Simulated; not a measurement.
# Ta3Ga6, a composed functional: a self-consistent calculation at fixed positions

Program: an electronic-structure code (development build), plane waves with its own PAW datasets. The cell is a known structure type with other elements put in, then strained and with its atoms displaced. It was generated, and needn't be a real material.

## Input

Lengths are in Å, energies in eV and positions fractional. Keys for the starting density, mixing and convergence are left out.

```yaml
crystal:
  lattice:
    - [2.464793, 4.464689, -0.028877]
    - [-2.530934, 4.502876, 0.002848]
    - [-0.048949, -0.023187, 7.820012]
  atoms:
    - { symbol: Ta, position: [0.535893, 0.49594, 0.495837] }
    - { symbol: Ta, position: [0.454939, 0.061371, 0.843086] }
    - { symbol: Ta, position: [0.999036, 0.523535, 0.184725] }
    - { symbol: Ga, position: [0.182565, 0.141835, 0.558032] }
    - { symbol: Ga, position: [0.810756, 0.341852, 0.844598] }
    - { symbol: Ga, position: [0.684, 0.137189, 0.18205] }
    - { symbol: Ga, position: [0.796479, 0.865177, 0.486977] }
    - { symbol: Ga, position: [0.143879, 0.672583, 0.826456] }
    - { symbol: Ga, position: [0.334462, 0.812178, 0.15521] }
kpoints:
  mp_grid: { grid: [3, 3, 1], shift: [0, 0, 0] }
magnetization:
  spin_polarized: false
scf:
  occupations: { method: fermi_dirac }
hamiltonian:
  pseudopotentials: { kind: paw }
  xc:
    exchange: pbe
    correlation: pbe
    exx: { coeff: 0.35, omega: 0.188 }
basis:
  ecutwfc: 420
```

## Result

The hybrid ran on the mesh above. Its free energy and density were then corrected to a 4×4×3 mesh, by adding the change that a PBE run showed between the two meshes.

- Free energy: -52498.4231 eV per cell, -5833.1581 eV per atom (its zero depends on the PAW datasets)
- Valence electrons: 117
- k-points at the start of the run: 5
- Spin: not polarised

Electrons near each atom are the smooth valence density's integral over a sphere (radii in Å: Ta 1.40, Ga 1.40). The spheres may overlap, only waves up to 11 Å⁻¹ are summed, and the values aren't ionic charges.

| Atom | Electrons |
|---|---|
| Ta 1 | 10.80 |
| Ta 2 | 10.95 |
| Ta 3 | 10.82 |
| Ga 4 | 12.10 |
| Ga 5 | 11.97 |
| Ga 6 | 12.06 |
| Ga 7 | 12.06 |
| Ga 8 | 11.93 |
| Ga 9 | 11.93 |

Long-wave Fourier components of the smooth valence density, as its integral over the cell times exp(-iG·r), in electrons:

| h k l | d, Å | Re | Im |
|---|---|---|---|
| 0 0 1 | 7.819 | 0.23 | 1.82 |
| 1 1 0 | 4.483 | 1.90 | 2.17 |
| 0 1 0 | 4.392 | 4.41 | -0.41 |
| 1 0 0 | 4.336 | -0.13 | 2.17 |
| 0 0 2 | 3.910 | -3.17 | -2.44 |
| 1 1 -1 | 3.900 | -0.49 | 2.86 |
| 1 1 1 | 3.879 | 8.91 | -0.03 |
| 0 1 1 | 3.843 | 3.23 | -2.02 |
| 0 1 -1 | 3.816 | -11.0 | 2.54 |
| 1 0 -1 | 3.814 | -6.20 | -7.77 |
| 1 0 1 | 3.770 | 7.12 | 0.48 |
| 1 1 -2 | 2.955 | 3.49 | -6.15 |
| 1 1 2 | 2.938 | -10.4 | -4.31 |
| 0 1 2 | 2.932 | 5.15 | -7.73 |

This state isn't known to be the ground state.
